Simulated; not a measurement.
# KSc2Se6, PBE: a self-consistent calculation at fixed positions

Program: an electronic-structure code (development build), plane waves with its own PAW datasets. The cell is a known structure type with other elements put in, at an estimated volume. It was generated, and needn't be a real material.

## Input

Lengths are in Å, energies in eV and positions fractional. Keys for the starting density, mixing and convergence are left out.

```yaml
crystal:
  lattice:
    - [0.0, 5.509252, 0.0]
    - [4.026191, 0.0, 0.0]
    - [2.013096, 2.754626, -10.748276]
  atoms:
    - { symbol: K, position: [0.0, 0.0, 0.0] }
    - { symbol: Sc, position: [0.32085, 0.82085, 0.3583] }
    - { symbol: Sc, position: [0.67915, 0.17915, 0.6417] }
    - { symbol: Se, position: [0.2264, 0.2264, 0.5472] }
    - { symbol: Se, position: [0.7736, 0.7736, 0.4528] }
    - { symbol: Se, position: [0.6378, 0.39514, 0.20972] }
    - { symbol: Se, position: [0.15248, 0.39514, 0.20972] }
    - { symbol: Se, position: [0.3622, 0.60486, 0.79028] }
    - { symbol: Se, position: [0.84752, 0.60486, 0.79028] }
kpoints:
  mp_grid: { grid: [4, 5, 2], shift: [0.0, 0.5, 0.5] }
magnetization:
  spin_polarized: false
scf:
  occupations: { method: fermi_dirac, width: 0.0204 }
  lower_state_search: "off"
hamiltonian:
  pseudopotentials: { kind: paw }
  xc: pbe
basis:
  ecutwfc: 420
```

## Result

- Free energy: -38633.1865 eV per cell, -4292.5763 eV per atom (its zero depends on the PAW datasets)
- Energy extrapolated to zero smearing: -38633.1807 eV per cell
- Valence electrons: 127
- k-points at the start of the run: 20
- Spin: not polarised

Electrons near each atom are the smooth valence density's integral over a sphere (radii in Å: K 1.40, Sc 1.40, Se 1.40). The spheres may overlap, only waves up to 11 Å⁻¹ are summed, and the values aren't ionic charges.

| Atom | Electrons |
|---|---|
| K 1 | 7.83 |
| Sc 2 | 9.32 |
| Sc 3 | 9.32 |
| Se 4 | 14.91 |
| Se 5 | 14.91 |
| Se 6 | 14.90 |
| Se 7 | 14.90 |
| Se 8 | 14.90 |
| Se 9 | 14.90 |

Long-wave Fourier components of the smooth valence density, as its integral over the cell times exp(-iG·r), in electrons:

| h k l | d, Å | Re | Im |
|---|---|---|---|
| 0 0 1 | 10.748 | -18.7 | 0.00 |
| 0 0 2 | 5.374 | -22.2 | 0.00 |
| 1 0 0 | 5.337 | 1.65 | 0.00 |
| 1 0 1 | 5.337 | 1.65 | 0.00 |
| 1 0 2 | 4.368 | 11.8 | 0.00 |
| 1 0 -1 | 4.368 | 11.8 | 0.00 |
| 0 1 0 | 3.957 | -23.4 | 0.00 |
| 0 1 1 | 3.957 | -23.4 | 0.00 |
| 0 0 3 | 3.583 | -29.7 | 0.00 |
| 0 1 -1 | 3.510 | 0.49 | 0.00 |
| 0 1 2 | 3.510 | 0.49 | 0.00 |
| 1 0 3 | 3.389 | 12.6 | 0.00 |
| 1 0 -2 | 3.389 | 12.6 | 0.00 |
| 1 1 1 | 3.251 | 17.2 | 0.00 |

This state isn't known to be the ground state.
